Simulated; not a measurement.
# AgCrSe2, a composed functional: a self-consistent calculation at fixed positions

Program: an electronic-structure code (development build), plane waves with its own PAW datasets. The cell is a known structure type with other elements put in, then strained and with its atoms displaced. It was generated, and needn't be a real material.

## Input

Lengths are in Å, energies in eV and positions fractional. Keys for the starting density, mixing and convergence are left out.

```yaml
crystal:
  lattice:
    - [1.847772, 3.097391, -0.011004]
    - [-1.82266, 3.082893, 0.02017]
    - [-1.891839, 1.033117, 7.083592]
  atoms:
    - { symbol: Ag, position: [0.152231, 0.690516, 0.45798] }
    - { symbol: Cr, position: [0.004823, 0.99849, 0.006889], spin: 3.0 }
    - { symbol: Se, position: [0.296325, 0.466658, 0.804774] }
    - { symbol: Se, position: [0.747423, 0.548723, 0.178892] }
kpoints:
  mp_grid: { grid: [4, 4, 2], shift: [0, 0, 0] }
magnetization:
  spin_polarized: true
scf:
  occupations: { method: fermi_dirac, width: 0.0275 }
hamiltonian:
  pseudopotentials: { kind: paw }
  xc: { preset: r2scan0, exx: 0.309 }
basis:
  ecutwfc: 500
```

## Result

The hybrid ran on the mesh above. Its free energy and density were then corrected to a 6×6×3 mesh, by adding the change that an r2SCAN run showed between the two meshes.

- Free energy: -21941.0174 eV per cell, -5485.2544 eV per atom (its zero depends on the PAW datasets)
- Valence electrons: 65
- k-points at the start of the run: 20
- Spin: collinear
- Total spin moment of the cell: about 3.0 μB

Electrons near each atom are the smooth valence density's integral over a sphere (radii in Å: Ag 1.40, Cr 1.40, Se 1.40). The spheres may overlap, only waves up to 11 Å⁻¹ are summed, and the values aren't ionic charges. The spin moments are the program's own, from other spheres that don't overlap.

| Atom | Electrons | Spin moment, μB |
|---|---|---|
| Ag 1 | 18.01 | 0.00 |
| Cr 2 | 13.44 | 2.87 |
| Se 3 | 15.25 | -0.11 |
| Se 4 | 15.36 | -0.06 |

Long-wave Fourier components of the smooth valence density, as its integral over the cell times exp(-iG·r), in electrons:

| h k l | d, Å | Re | Im |
|---|---|---|---|
| 0 0 1 | 7.066 | 7.29 | -4.47 |
| 0 0 2 | 3.533 | 5.51 | 4.46 |
| 1 0 0 | 3.126 | 13.7 | -10.5 |
| 0 1 1 | 3.118 | 14.2 | -10.8 |
| 1 1 0 | 3.056 | 14.2 | 10.9 |
| 1 0 -1 | 3.045 | -16.0 | 16.2 |
| 0 1 0 | 3.001 | -16.4 | 12.9 |
| 1 1 1 | 2.969 | -15.3 | -9.75 |
| 0 1 2 | 2.724 | 17.0 | 7.59 |
| 1 0 1 | 2.703 | 16.9 | 5.35 |
| 1 1 -1 | 2.666 | 17.0 | -11.6 |
| 1 0 -2 | 2.553 | -1.99 | -7.87 |
| 0 1 -1 | 2.506 | -2.23 | -9.30 |
| 1 1 2 | 2.501 | -3.36 | 11.1 |

This state isn't known to be the ground state.
